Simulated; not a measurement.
# Au6Ti8, r2SCAN: a self-consistent calculation at fixed positions

Program: an electronic-structure code (development build), plane waves with its own PAW datasets. The cell is a known structure type with other elements put in, at an estimated volume. It was generated, and needn't be a real material.

## Input

Lengths are in Å, energies in eV and positions fractional. Keys for the starting density, mixing and convergence are left out.

```yaml
crystal:
  lattice:
    - [-3.771591, 3.771591, 3.771591]
    - [3.771591, -3.771591, 3.771591]
    - [3.771591, 3.771591, -3.771591]
  atoms:
    - { symbol: Au, position: [0.25, 0.625, 0.375] }
    - { symbol: Au, position: [0.375, 0.25, 0.625] }
    - { symbol: Au, position: [0.75, 0.875, 0.125] }
    - { symbol: Au, position: [0.125, 0.75, 0.875] }
    - { symbol: Au, position: [0.625, 0.375, 0.25] }
    - { symbol: Au, position: [0.875, 0.125, 0.75] }
    - { symbol: Ti, position: [0.148, 0.148, 0.148] }
    - { symbol: Ti, position: [0.852, 0.5, 0.0] }
    - { symbol: Ti, position: [0.5, 0.0, 0.352] }
    - { symbol: Ti, position: [0.0, 0.852, 0.5] }
    - { symbol: Ti, position: [0.352, 0.5, 0.0] }
    - { symbol: Ti, position: [0.648, 0.648, 0.648] }
    - { symbol: Ti, position: [0.0, 0.352, 0.5] }
    - { symbol: Ti, position: [0.5, 0.0, 0.852] }
kpoints:
  mp_grid: { grid: [4, 4, 4], shift: [0.5, 0.5, 0.5] }
magnetization:
  spin_polarized: false
scf:
  occupations: { method: fermi_dirac }
  lower_state_search: "off"
hamiltonian:
  pseudopotentials: { kind: paw }
  xc: r2scan
basis:
  ecutwfc: 500
```

## Result

- Free energy: -99015.6704 eV per cell, -7072.5479 eV per atom (its zero depends on the PAW datasets)
- Energy extrapolated to zero smearing: -99015.3617 eV per cell
- Valence electrons: 210
- k-points at the start of the run: 6
- Spin: not polarised

Electrons near each atom are the smooth valence density's integral over a sphere (radii in Å: Au 1.40, Ti 1.40). The spheres may overlap, only waves up to 11 Å⁻¹ are summed, and the values aren't ionic charges.

| Atom | Electrons |
|---|---|
| Au 1 | 18.39 |
| Au 2 | 18.39 |
| Au 3 | 18.39 |
| Au 4 | 18.39 |
| Au 5 | 18.39 |
| Au 6 | 18.39 |
| Ti 7 | 11.21 |
| Ti 8 | 11.21 |
| Ti 9 | 11.21 |
| Ti 10 | 11.21 |
| Ti 11 | 11.21 |
| Ti 12 | 11.21 |
| Ti 13 | 11.21 |
| Ti 14 | 11.21 |

Long-wave Fourier components of the smooth valence density, as its integral over the cell times exp(-iG·r), in electrons:

| h k l | d, Å | Re | Im |
|---|---|---|---|
| 2 -1 -1 | 3.079 | -4.83 | 19.6 |
| 0 1 1 | 3.079 | 4.83 | 19.6 |
| 0 1 -2 | 3.079 | 4.83 | 19.6 |
| 0 2 -1 | 3.079 | -4.83 | 19.6 |
| 1 0 1 | 3.079 | 4.83 | 19.6 |
| 1 0 -2 | 3.079 | -4.83 | -19.6 |
| 1 1 0 | 3.079 | 4.83 | 19.6 |
| 1 1 -2 | 3.079 | -4.83 | -19.6 |
| 1 -2 0 | 3.079 | 4.83 | 19.6 |
| 1 -2 1 | 3.079 | -4.83 | -19.6 |
| 2 0 -1 | 3.079 | 4.83 | -19.6 |
| 2 -1 0 | 3.079 | -4.83 | 19.6 |
| 0 0 2 | 2.667 | -2.05 | 0.00 |
| 0 2 0 | 2.667 | -2.05 | 0.00 |

This state isn't known to be the ground state.
